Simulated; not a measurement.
# Pd4Lu4Pb2, PBE: a self-consistent calculation at fixed positions

Program: an electronic-structure code (development build), plane waves with its own PAW datasets. The cell matches entry 1532880 of the Crystallography Open Database, at 1.006 times its volume per atom.

## Input

Lengths are in Å, energies in eV and positions fractional. Keys for the starting density, mixing and convergence are left out.

```yaml
crystal:
  lattice:
    - [7.707459, 0.0, 0.0]
    - [0.0, 7.707459, 0.0]
    - [0.0, 0.0, 3.566591]
  atoms:
    - { symbol: Pd, position: [0.3717, 0.8717, 0.0] }
    - { symbol: Pd, position: [0.1283, 0.3717, 0.0] }
    - { symbol: Pd, position: [0.6283, 0.1283, 0.0] }
    - { symbol: Pd, position: [0.8717, 0.6283, 0.0] }
    - { symbol: Lu, position: [0.1684, 0.6684, 0.5] }
    - { symbol: Lu, position: [0.3316, 0.1684, 0.5] }
    - { symbol: Lu, position: [0.8316, 0.3316, 0.5] }
    - { symbol: Lu, position: [0.6684, 0.8316, 0.5] }
    - { symbol: Pb, position: [0.0, 0.0, 0.0] }
    - { symbol: Pb, position: [0.5, 0.5, 0.0] }
kpoints:
  mp_grid: { grid: [3, 3, 5], shift: [0.5, 0.5, 0.0] }
magnetization:
  spin_polarized: false
scf:
  occupations: { method: fermi_dirac }
  lower_state_search: "off"
hamiltonian:
  pseudopotentials: { kind: paw }
  xc: pbe
basis:
  ecutwfc: 420
```

## Result

- Free energy: -110641.6397 eV per cell, -11064.1640 eV per atom (its zero depends on the PAW datasets)
- Energy extrapolated to zero smearing: -110641.5318 eV per cell
- Valence electrons: 200
- k-points at the start of the run: 9
- Spin: not polarised

Electrons near each atom are the smooth valence density's integral over a sphere (radii in Å: Pd 1.40, Lu 1.40, Pb 1.40). The spheres may overlap, only waves up to 11 Å⁻¹ are summed, and the values aren't ionic charges.

| Atom | Electrons |
|---|---|
| Pd 1 | 17.40 |
| Pd 2 | 17.40 |
| Pd 3 | 17.40 |
| Pd 4 | 17.40 |
| Lu 5 | 22.92 |
| Lu 6 | 22.92 |
| Lu 7 | 22.92 |
| Lu 8 | 22.92 |
| Pb 9 | 12.11 |
| Pb 10 | 12.11 |

Long-wave Fourier components of the smooth valence density, as its integral over the cell times exp(-iG·r), in electrons:

| h k l | d, Å | Re | Im |
|---|---|---|---|
| 1 1 0 | 5.450 | -28.5 | 0.00 |
| 1 -1 0 | 5.450 | -28.5 | 0.00 |
| 0 2 0 | 3.854 | -23.9 | 0.00 |
| 2 0 0 | 3.854 | -23.9 | 0.00 |
| 0 0 1 | 3.567 | -4.76 | 0.00 |
| 1 2 0 | 3.447 | -17.9 | 0.00 |
| 1 -2 0 | 3.447 | 17.9 | 0.00 |
| 2 1 0 | 3.447 | 17.9 | 0.00 |
| 2 -1 0 | 3.447 | -17.9 | 0.00 |
| 1 1 1 | 2.984 | 9.14 | 0.00 |
| 1 1 -1 | 2.984 | 9.14 | 0.00 |
| 1 -1 1 | 2.984 | 9.14 | 0.00 |
| 1 -1 -1 | 2.984 | 9.14 | 0.00 |
| 2 2 0 | 2.725 | 31.0 | 0.00 |

This state isn't known to be the ground state.
